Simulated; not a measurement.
# Cd2O2, BLYP: a self-consistent calculation at fixed positions

Program: an electronic-structure code (development build), plane waves with its own PAW datasets. The cell is a known structure type with other elements put in, at an estimated volume. It was generated, and needn't be a real material.

## Input

Lengths are in Å, energies in eV and positions fractional. Keys for the starting density, mixing and convergence are left out.

```yaml
crystal:
  lattice:
    - [3.385468, 0.0, 0.0]
    - [-1.692734, 2.931905, 0.0]
    - [0.0, 0.0, 5.496052]
  atoms:
    - { symbol: Cd, position: [0.66667, 0.33333, 0.0] }
    - { symbol: Cd, position: [0.33334, 0.66667, 0.5] }
    - { symbol: O, position: [0.66667, 0.33333, 0.378] }
    - { symbol: O, position: [0.33334, 0.66667, 0.878] }
kpoints:
  mp_grid: { grid: [6, 6, 4], shift: [0.0, 0.0, 0.0] }
magnetization:
  spin_polarized: false
scf:
  occupations: { method: fermi_dirac }
  lower_state_search: "off"
hamiltonian:
  pseudopotentials: { kind: paw }
  xc: blyp
basis:
  ecutwfc: 420
```

## Result

- Free energy: -17676.7519 eV per cell, -4419.1880 eV per atom (its zero depends on the PAW datasets)
- Energy extrapolated to zero smearing: -17676.7493 eV per cell
- Valence electrons: 52
- k-points at the start of the run: 21
- Spin: not polarised

Electrons near each atom are the smooth valence density's integral over a sphere (radii in Å: Cd 1.40, O 0.95). The spheres may overlap, only waves up to 11 Å⁻¹ are summed, and the values aren't ionic charges.

| Atom | Electrons |
|---|---|
| Cd 1 | 19.20 |
| Cd 2 | 19.20 |
| O 3 | 5.77 |
| O 4 | 5.77 |

Long-wave Fourier components of the smooth valence density, as its integral over the cell times exp(-iG·r), in electrons:

| h k l | d, Å | Re | Im |
|---|---|---|---|
| 0 1 0 | 2.932 | -17.8 | 0.00 |
| 1 0 0 | 2.932 | -17.8 | 0.00 |
| 1 -1 0 | 2.932 | -17.8 | 0.00 |
| 0 0 2 | 2.748 | 25.7 | 8.55 |
| 0 1 1 | 2.587 | -4.88 | -15.9 |
| 0 1 -1 | 2.587 | 4.88 | -15.9 |
| 1 0 1 | 2.587 | 4.88 | 15.9 |
| 1 0 -1 | 2.587 | -4.88 | 15.9 |
| 1 -1 1 | 2.587 | -4.88 | -15.9 |
| 1 -1 -1 | 2.587 | 4.88 | -15.9 |
| 0 1 2 | 2.005 | -9.46 | -3.03 |
| 0 1 -2 | 2.005 | -9.46 | 3.03 |
| 1 0 2 | 2.005 | -9.46 | -3.03 |
| 1 0 -2 | 2.005 | -9.46 | 3.03 |

This state isn't known to be the ground state.
